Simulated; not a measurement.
# Te4CdAl2, PBE: a self-consistent calculation at fixed positions

Program: an electronic-structure code (development build), plane waves with its own PAW datasets. The cell is strained, with displaced atoms. It was generated, and needn't be a real material.

## Input

Lengths are in Å, energies in eV and positions fractional. Keys for the starting density, mixing and convergence are left out.

```yaml
crystal:
  lattice:
    - [-0.064683, 5.877983, 0.059181]
    - [6.096619, -0.064683, -0.073071]
    - [3.090182, 2.846544, -6.061691]
  atoms:
    - { symbol: Te, position: [0.362175, 0.377691, 0.767912] }
    - { symbol: Te, position: [0.641794, 0.123973, 0.239365] }
    - { symbol: Te, position: [0.86792, 0.884262, 0.750295] }
    - { symbol: Te, position: [0.143179, 0.635105, 0.232806] }
    - { symbol: Cd, position: [0.983722, 0.996587, 0.001988] }
    - { symbol: Al, position: [0.75556, 0.241585, 0.512727] }
    - { symbol: Al, position: [0.491387, 0.500277, 0.005181] }
kpoints:
  mp_grid: { grid: [4, 4, 3], shift: [0.0, 0.5, 0.0] }
magnetization:
  spin_polarized: false
scf:
  occupations: { method: fermi_dirac }
  lower_state_search: "off"
hamiltonian:
  pseudopotentials: { kind: paw }
  xc: pbe
basis:
  ecutwfc: 420
```

## Result

- Free energy: -37250.7374 eV per cell, -5321.5339 eV per atom (its zero depends on the PAW datasets)
- Energy extrapolated to zero smearing: -37250.7374 eV per cell
- Valence electrons: 90
- k-points at the start of the run: 24
- Spin: not polarised

Electrons near each atom are the smooth valence density's integral over a sphere (radii in Å: Te 1.40, Cd 1.40, Al 1.40). The spheres may overlap, only waves up to 11 Å⁻¹ are summed, and the values aren't ionic charges.

| Atom | Electrons |
|---|---|
| Te 1 | 14.27 |
| Te 2 | 14.28 |
| Te 3 | 14.36 |
| Te 4 | 14.28 |
| Cd 5 | 19.15 |
| Al 6 | 2.08 |
| Al 7 | 2.22 |

Long-wave Fourier components of the smooth valence density, as the integral over the cell of the density times exp(-iG·r), in electrons:

| h k l | d, Å | Re | Im |
|---|---|---|---|
| 0 0 1 | 6.053 | 21.8 | -0.12 |
| 0 1 1 | 5.496 | 15.3 | 1.03 |
| 0 1 0 | 5.392 | 16.8 | -1.06 |
| 1 0 0 | 5.327 | 15.8 | 2.88 |
| 1 0 1 | 5.246 | 14.9 | -1.10 |
| 1 -1 0 | 4.276 | 15.9 | 5.85 |
| 1 1 1 | 4.186 | 15.7 | 1.45 |
| 1 -1 -1 | 3.544 | 16.2 | -41.0 |
| 1 1 2 | 3.447 | 15.0 | -40.6 |
| 1 -1 1 | 3.442 | 15.1 | 42.9 |
| 1 1 0 | 3.439 | 18.4 | 43.7 |
| 0 1 2 | 3.402 | 14.9 | -2.01 |
| 1 0 -1 | 3.357 | 13.0 | -0.60 |
| 0 1 -1 | 3.328 | 11.8 | 0.74 |

This state isn't known to be the ground state.
